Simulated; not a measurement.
# S4Mo2, a composed functional: a self-consistent calculation at fixed positions

Program: an electronic-structure code (development build), plane waves with its own PAW datasets. The cell is a known structure type with other elements put in, at an estimated volume. It was generated, and needn't be a real material.

## Input

Lengths are in Å, energies in eV and positions fractional. Keys for the starting density, mixing and convergence are left out.

```yaml
crystal:
  lattice:
    - [1.580315, 2.737184, 0.0]
    - [-1.580315, 2.737184, 0.0]
    - [0.0, 0.0, 12.400282]
  atoms:
    - { symbol: S, position: [0.3333, 0.3334, 0.625], spin: 0.0 }
    - { symbol: S, position: [0.6666, 0.6667, 0.125], spin: 0.0 }
    - { symbol: S, position: [0.3333, 0.3334, 0.875], spin: 0.0 }
    - { symbol: S, position: [0.6667, 0.6667, 0.375], spin: 0.0 }
    - { symbol: Mo, position: [0.3333, 0.3334, 0.25], spin: 2.0 }
    - { symbol: Mo, position: [0.6666, 0.6667, 0.75], spin: 2.0 }
kpoints:
  mp_grid: { grid: [4, 4, 1], shift: [0, 0, 0] }
magnetization:
  spin_polarized: true
scf:
  occupations: { method: methfessel_paxton, width: 0.0156 }
hamiltonian:
  pseudopotentials: { kind: paw }
  xc: { preset: r2scan0, exx: 0.069 }
basis:
  ecutwfc: 500
```

## Result

The hybrid ran on the mesh above. Its free energy and density were then corrected to a 7×7×2 mesh, by adding the change that an r2SCAN run showed between the two meshes.

- Free energy: -13563.3311 eV per cell, -2260.5552 eV per atom (its zero depends on the PAW datasets)
- Valence electrons: 52
- k-points at the start of the run: 10
- Spin: collinear, with every site's spin moment under 0.01 μB

Electrons near each atom are the smooth valence density's integral over a sphere (radii in Å: S 1.32, Mo 1.40). The spheres may overlap, only waves up to 11 Å⁻¹ are summed, and the values aren't ionic charges.

| Atom | Electrons |
|---|---|
| S 1 | 5.52 |
| S 2 | 5.52 |
| S 3 | 5.52 |
| S 4 | 5.52 |
| Mo 5 | 12.96 |
| Mo 6 | 12.96 |

Long-wave Fourier components of the smooth valence density, as its integral over the cell times exp(-iG·r), in electrons:

| h k l | d, Å | Re | Im |
|---|---|---|---|
| 0 0 2 | 6.200 | -23.8 | 0.00 |
| 0 0 4 | 3.100 | 4.97 | 0.00 |
| 0 1 0 | 2.737 | -11.4 | 0.00 |
| 1 0 0 | 2.737 | -11.4 | 0.00 |
| 1 1 0 | 2.737 | -11.4 | 0.00 |
| 0 1 1 | 2.673 | -6.52 | 0.00 |
| 0 1 -1 | 2.673 | 6.52 | 0.00 |
| 1 0 1 | 2.673 | -6.52 | 0.00 |
| 1 0 -1 | 2.673 | 6.52 | 0.00 |
| 1 1 1 | 2.673 | 6.52 | 0.00 |
| 1 1 -1 | 2.673 | -6.52 | 0.00 |
| 0 1 2 | 2.504 | 6.16 | 0.00 |
| 0 1 -2 | 2.504 | 6.16 | 0.00 |
| 1 0 2 | 2.504 | 6.16 | 0.00 |

This state isn't known to be the ground state.
